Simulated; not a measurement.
# MgN2Be2, a composed functional: a self-consistent calculation at fixed positions

Program: an electronic-structure code (development build), plane waves with its own PAW datasets. The cell matches entry 1535035 of the Crystallography Open Database, at 0.974 times its volume per atom.

## Input

Lengths are in Å, energies in eV and positions fractional. Keys for the starting density, mixing and convergence are left out.

```yaml
crystal:
  lattice:
    - [1.464653, 2.536848, 0.0]
    - [-1.464653, 2.536848, 0.0]
    - [0.0, 0.0, 5.043246]
  atoms:
    - { symbol: Mg, position: [0.0, 0.0, 0.0] }
    - { symbol: "N", position: [0.33333, 0.33334, 0.2759] }
    - { symbol: "N", position: [0.66667, 0.66666, 0.7241] }
    - { symbol: Be, position: [0.33333, 0.33334, 0.622] }
    - { symbol: Be, position: [0.66667, 0.66666, 0.378] }
kpoints:
  mp_grid: { grid: [7, 7, 4], shift: [0.0, 0.0, 0.0] }
magnetization:
  spin_polarized: false
scf:
  occupations: { method: fermi_dirac }
  lower_state_search: "off"
hamiltonian:
  pseudopotentials: { kind: paw }
  xc: { exchange: r2scan, correlation: pbesol }
basis:
  ecutwfc: 500
```

## Result

- Free energy: -2894.4386 eV per cell, -578.8877 eV per atom (its zero depends on the PAW datasets)
- Energy extrapolated to zero smearing: -2894.4386 eV per cell
- Valence electrons: 24
- k-points at the start of the run: 28
- Spin: not polarised

Electrons near each atom are the smooth valence density's integral over a sphere (radii in Å: Mg 1.40, N 1.02, Be 1.31). The spheres may overlap, only waves up to 11 Å⁻¹ are summed, and the values aren't ionic charges.

| Atom | Electrons |
|---|---|
| Mg 1 | 9.70 |
| N 2 | 5.23 |
| N 3 | 5.23 |
| Be 4 | 3.74 |
| Be 5 | 3.74 |

Long-wave Fourier components of the smooth valence density, as the integral over the cell of the density times exp(-iG·r), in electrons:

| h k l | d, Å | Re | Im |
|---|---|---|---|
| 0 0 1 | 5.043 | 5.27 | 0.00 |
| 1 1 0 | 2.537 | 3.16 | 0.00 |
| 0 1 0 | 2.537 | 3.16 | 0.00 |
| 1 0 0 | 2.537 | 3.16 | 0.00 |
| 0 0 2 | 2.522 | 0.78 | 0.00 |
| 1 1 1 | 2.266 | 11.1 | 0.00 |
| 1 1 -1 | 2.266 | 2.56 | 0.00 |
| 0 1 1 | 2.266 | 2.56 | 0.00 |
| 0 1 -1 | 2.266 | 11.1 | 0.00 |
| 1 0 1 | 2.266 | 2.56 | 0.00 |
| 1 0 -1 | 2.266 | 11.1 | 0.00 |
| 1 1 2 | 1.788 | 6.03 | 0.00 |
| 1 1 -2 | 1.788 | 7.80 | 0.00 |
| 0 1 2 | 1.788 | 7.80 | 0.00 |

This state isn't known to be the ground state.
